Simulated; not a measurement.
# Tl2Ti2P2S10, PBE: a self-consistent calculation at fixed positions

Program: an electronic-structure code (development build), plane waves with its own PAW datasets. The cell is a slab in vacuum. It was generated, and needn't be a real material.

## Input

Lengths are in Å, energies in eV and positions fractional. Keys for the starting density, mixing and convergence are left out.

```yaml
crystal:
  lattice:
    - [6.764817, 0.0, 0.0]
    - [-1.902212, 9.796272, 0.0]
    - [0.0, 0.0, 17.66918141]
  atoms:
    - { symbol: Tl, position: [0.379147, 0.770068, 0.56703726] }
    - { symbol: Tl, position: [0.729177, 0.539302, 0.43684649] }
    - { symbol: Ti, position: [0.325854, 0.167299, 0.5001228] }
    - { symbol: Ti, position: [0.735096, 0.160104, 0.49071459] }
    - { symbol: P, position: [0.146849, 0.409268, 0.47584955] }
    - { symbol: P, position: [0.950113, 0.910646, 0.50440915] }
    - { symbol: S, position: [0.097485, 0.26861, 0.40983511] }
    - { symbol: S, position: [0.011449, 0.070323, 0.57582136] }
    - { symbol: S, position: [0.574121, 0.201113, 0.40204351] }
    - { symbol: S, position: [0.53944, 0.119021, 0.59795649] }
    - { symbol: S, position: [0.375673, 0.391302, 0.54343786] }
    - { symbol: S, position: [0.711051, 0.931419, 0.44316993] }
    - { symbol: S, position: [0.197251, 0.929633, 0.45278876] }
    - { symbol: S, position: [0.904718, 0.377905, 0.5486079] }
    - { symbol: S, position: [0.199233, 0.579311, 0.42744217] }
    - { symbol: S, position: [0.861301, 0.735176, 0.56886838] }
kpoints:
  mp_grid: { grid: [3, 2, 1], shift: [0.0, 0.0, 0.0] }
magnetization:
  spin_polarized: false
scf:
  occupations: { method: fermi_dirac }
hamiltonian:
  pseudopotentials: { kind: paw }
  xc: pbe
basis:
  ecutwfc: 420
```

## Result

- Free energy: -38427.7169 eV per cell, -2401.7323 eV per atom (its zero depends on the PAW datasets)
- Energy extrapolated to zero smearing: -38427.7031 eV per cell
- Valence electrons: 120
- k-points at the start of the run: 4
- Spin: not polarised

Electrons near each atom are the smooth valence density's integral over a sphere (radii in Å: Tl 1.40, Ti 1.40, P 1.39, S 1.32). The spheres may overlap, only waves up to 11 Å⁻¹ are summed, and the values aren't ionic charges.

| Atom | Electrons |
|---|---|
| Tl 1 | 11.12 |
| Tl 2 | 11.16 |
| Ti 3 | 11.11 |
| Ti 4 | 11.51 |
| P 5 | 6.55 |
| P 6 | 6.04 |
| S 7 | 5.78 |
| S 8 | 5.52 |
| S 9 | 5.59 |
| S 10 | 5.31 |
| S 11 | 5.58 |
| S 12 | 5.55 |
| S 13 | 5.68 |
| S 14 | 5.48 |
| S 15 | 5.61 |
| S 16 | 5.35 |

Long-wave Fourier components of the smooth valence density, as its integral over the cell times exp(-iG·r), in electrons:

| h k l | d, Å | Re | Im |
|---|---|---|---|
| 0 0 1 | 17.669 | -109 | -1.97 |
| 0 1 0 | 9.796 | 7.94 | -15.9 |
| 0 0 2 | 8.835 | 80.7 | 3.22 |
| 0 1 1 | 8.568 | -12.3 | 20.4 |
| 0 1 -1 | 8.568 | -2.57 | 9.00 |
| 1 0 0 | 6.641 | -3.46 | 1.37 |
| 0 1 2 | 6.561 | 14.1 | -21.3 |
| 0 1 -2 | 6.561 | -1.43 | -3.12 |
| 1 0 1 | 6.216 | 5.97 | -3.13 |
| 1 0 -1 | 6.216 | -0.44 | 0.94 |
| 1 -1 0 | 6.059 | -5.18 | -3.03 |
| 0 0 3 | 5.890 | -45.9 | -3.49 |
| 1 -1 1 | 5.732 | 2.10 | 1.69 |
| 1 -1 -1 | 5.732 | 6.17 | 4.03 |

This state isn't known to be the ground state.
